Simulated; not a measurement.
# Bi2Au4, LDA: a self-consistent calculation at fixed positions

Program: an electronic-structure code (development build), plane waves with its own PAW datasets. The cell is disordered. It was generated, and needn't be a real material.

## Input

Lengths are in Å, energies in eV and positions fractional. Keys for the starting density, mixing and convergence are left out.

```yaml
crystal:
  lattice:
    - [4.896705, 0.524882, -0.803344]
    - [-0.453634, 5.853835, -0.261442]
    - [0.180477, 0.362531, 4.766382]
  atoms:
    - { symbol: Bi, position: [0.344958, 0.578486, 0.424508] }
    - { symbol: Bi, position: [0.958503, 0.225379, 0.748854] }
    - { symbol: Au, position: [0.034514, 0.69901, 0.884258] }
    - { symbol: Au, position: [0.284148, 0.104869, 0.281328] }
    - { symbol: Au, position: [0.806607, 0.873866, 0.351046] }
    - { symbol: Au, position: [0.511875, 0.929902, 0.814958] }
kpoints:
  mp_grid: { grid: [4, 3, 4], shift: [0.5, 0.0, 0.0] }
magnetization:
  spin_polarized: false
scf:
  occupations: { method: fermi_dirac }
  lower_state_search: "off"
hamiltonian:
  pseudopotentials: { kind: paw }
  xc: lda
basis:
  ecutwfc: 420
```

## Result

- Free energy: -75631.0455 eV per cell, -12605.1742 eV per atom (its zero depends on the PAW datasets)
- Energy extrapolated to zero smearing: -75631.0116 eV per cell
- Valence electrons: 106
- k-points at the start of the run: 24
- Spin: not polarised

Electrons near each atom are the smooth valence density's integral over a sphere (radii in Å: Bi 1.40, Au 1.40). The spheres may overlap, only waves up to 11 Å⁻¹ are summed, and the values aren't ionic charges.

| Atom | Electrons |
|---|---|
| Bi 1 | 12.81 |
| Bi 2 | 12.80 |
| Au 3 | 17.88 |
| Au 4 | 17.87 |
| Au 5 | 17.90 |
| Au 6 | 17.90 |

Long-wave Fourier components of the smooth valence density, as its integral over the cell times exp(-iG·r), in electrons:

| h k l | d, Å | Re | Im |
|---|---|---|---|
| 0 1 0 | 5.870 | 25.6 | 18.1 |
| 1 0 0 | 4.953 | 6.43 | -9.35 |
| 0 0 1 | 4.749 | -4.52 | 2.92 |
| 1 1 0 | 3.862 | -18.6 | 8.19 |
| 0 1 1 | 3.752 | -1.55 | -0.62 |
| 1 -1 0 | 3.713 | -0.57 | 7.25 |
| 1 0 -1 | 3.647 | 14.6 | -6.74 |
| 0 1 -1 | 3.635 | 4.17 | 8.38 |
| 1 0 1 | 3.244 | -0.72 | 6.20 |
| 1 1 -1 | 3.103 | -13.3 | -3.00 |
| 1 -1 -1 | 3.092 | -7.38 | 15.4 |
| 0 2 0 | 2.935 | -2.29 | -6.47 |
| 1 1 1 | 2.899 | -0.63 | 0.93 |
| 1 -1 1 | 2.783 | -24.1 | -38.2 |

This state isn't known to be the ground state.
